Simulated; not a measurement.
# Pb3Ho, PBE: a self-consistent calculation at fixed positions

Program: an electronic-structure code (development build), plane waves with its own PAW datasets. The cell is a slab in vacuum. It was generated, and needn't be a real material.

## Input

Lengths are in Å, energies in eV and positions fractional. Keys for the starting density, mixing and convergence are left out.

```yaml
crystal:
  lattice:
    - [4.680436, 0.0, 0.0]
    - [-0.242221, 4.76463, 0.0]
    - [0.0, 0.0, 14.128251]
  atoms:
    - { symbol: Pb, position: [0.548011, 0.048716, 0.238266] }
    - { symbol: Pb, position: [0.504713, 0.497404, 0.074063] }
    - { symbol: Pb, position: [0.035611, 0.539444, 0.246809] }
    - { symbol: Ho, position: [0.009513, 0.013653, 0.076587] }
kpoints:
  mp_grid: { grid: [4, 4, 1], shift: [0.5, 0.5, 0.0] }
magnetization:
  spin_polarized: false
scf:
  occupations: { method: fermi_dirac }
  lower_state_search: "off"
hamiltonian:
  pseudopotentials: { kind: paw }
  xc: pbe
basis:
  ecutwfc: 420
```

## Result

- Free energy: -47036.1769 eV per cell, -11759.0442 eV per atom (its zero depends on the PAW datasets)
- Energy extrapolated to zero smearing: -47035.8074 eV per cell
- Valence electrons: 63
- k-points at the start of the run: 8
- Spin: not polarised

Electrons near each atom are the smooth valence density's integral over a sphere (radii in Å: Pb 1.40, Ho 1.40). The spheres may overlap, only waves up to 11 Å⁻¹ are summed, and the values aren't ionic charges.

| Atom | Electrons |
|---|---|
| Pb 1 | 12.04 |
| Pb 2 | 12.09 |
| Pb 3 | 12.00 |
| Ho 4 | 18.93 |

Long-wave Fourier components of the smooth valence density, as its integral over the cell times exp(-iG·r), in electrons:

| h k l | d, Å | Re | Im |
|---|---|---|---|
| 0 0 1 | 14.128 | 31.5 | -42.6 |
| 0 0 2 | 7.064 | -6.24 | -27.9 |
| 0 1 0 | 4.765 | 6.18 | -2.24 |
| 0 0 3 | 4.709 | 0.93 | -6.69 |
| 1 0 0 | 4.674 | 6.54 | 0.09 |
| 0 1 1 | 4.515 | 4.64 | -4.62 |
| 0 1 -1 | 4.515 | 7.29 | 1.44 |
| 1 0 1 | 4.438 | 5.37 | -3.84 |
| 1 0 -1 | 4.438 | 4.52 | 3.01 |
| 0 1 2 | 3.950 | 1.85 | -6.72 |
| 0 1 -2 | 3.950 | 4.97 | 6.01 |
| 1 0 2 | 3.898 | 2.71 | -5.51 |
| 1 0 -2 | 3.898 | 3.12 | 3.44 |
| 0 0 4 | 3.532 | 9.16 | -19.4 |

This state isn't known to be the ground state.
